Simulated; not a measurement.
# Ni2SnMn, PBE: a self-consistent calculation at fixed positions

Program: an electronic-structure code (development build), plane waves with its own PAW datasets. The cell matches entry 1537755 of the Crystallography Open Database, at 0.976 times its volume per atom.

## Input

Lengths are in Å, energies in eV and positions fractional. Keys for the starting density, mixing and convergence are left out.

```yaml
crystal:
  lattice:
    - [0.0, 3.005681, 3.005681]
    - [3.005681, 0.0, 3.005681]
    - [3.005681, 3.005681, 0.0]
  atoms:
    - { symbol: Ni, position: [0.25, 0.25, 0.25] }
    - { symbol: Ni, position: [0.75, 0.75, 0.75] }
    - { symbol: Sn, position: [0.5, 0.5, 0.5] }
    - { symbol: Mn, position: [0.0, 0.0, 0.0] }
kpoints:
  mp_grid: { grid: [5, 5, 5], shift: [0.0, 0.0, 0.0] }
magnetization:
  spin_polarized: false
scf:
  occupations: { method: fermi_dirac }
  lower_state_search: "off"
hamiltonian:
  pseudopotentials: { kind: paw }
  xc: pbe
basis:
  ecutwfc: 420
```

## Result

- Free energy: -21601.8268 eV per cell, -5400.4567 eV per atom (its zero depends on the PAW datasets)
- Energy extrapolated to zero smearing: -21601.6750 eV per cell
- Valence electrons: 65
- k-points at the start of the run: 10
- Spin: not polarised

Electrons near each atom are the smooth valence density's integral over a sphere (radii in Å: Ni 1.38, Sn 1.40, Mn 1.40). The spheres may overlap, only waves up to 11 Å⁻¹ are summed, and the values aren't ionic charges.

| Atom | Electrons |
|---|---|
| Ni 1 | 17.84 |
| Ni 2 | 17.84 |
| Sn 3 | 12.60 |
| Mn 4 | 14.57 |

Long-wave Fourier components of the smooth valence density, as its integral over the cell times exp(-iG·r), in electrons:

| h k l | d, Å | Re | Im |
|---|---|---|---|
| 0 0 1 | 3.471 | 2.16 | 0.00 |
| 0 1 0 | 3.471 | 2.16 | 0.00 |
| 1 0 0 | 3.471 | 2.16 | 0.00 |
| 1 1 1 | 3.471 | 2.16 | 0.00 |
| 0 1 1 | 3.006 | -8.72 | 0.00 |
| 1 0 1 | 3.006 | -8.72 | 0.00 |
| 1 1 0 | 3.006 | -8.72 | 0.00 |
| 0 1 -1 | 2.125 | 35.5 | 0.00 |
| 1 0 -1 | 2.125 | 35.5 | 0.00 |
| 1 1 2 | 2.125 | 35.5 | 0.00 |
| 1 2 1 | 2.125 | 35.5 | 0.00 |
| 1 -1 0 | 2.125 | 35.5 | 0.00 |
| 2 1 1 | 2.125 | 35.5 | 0.00 |
| 0 1 2 | 1.812 | 2.17 | 0.00 |

This state isn't known to be the ground state.
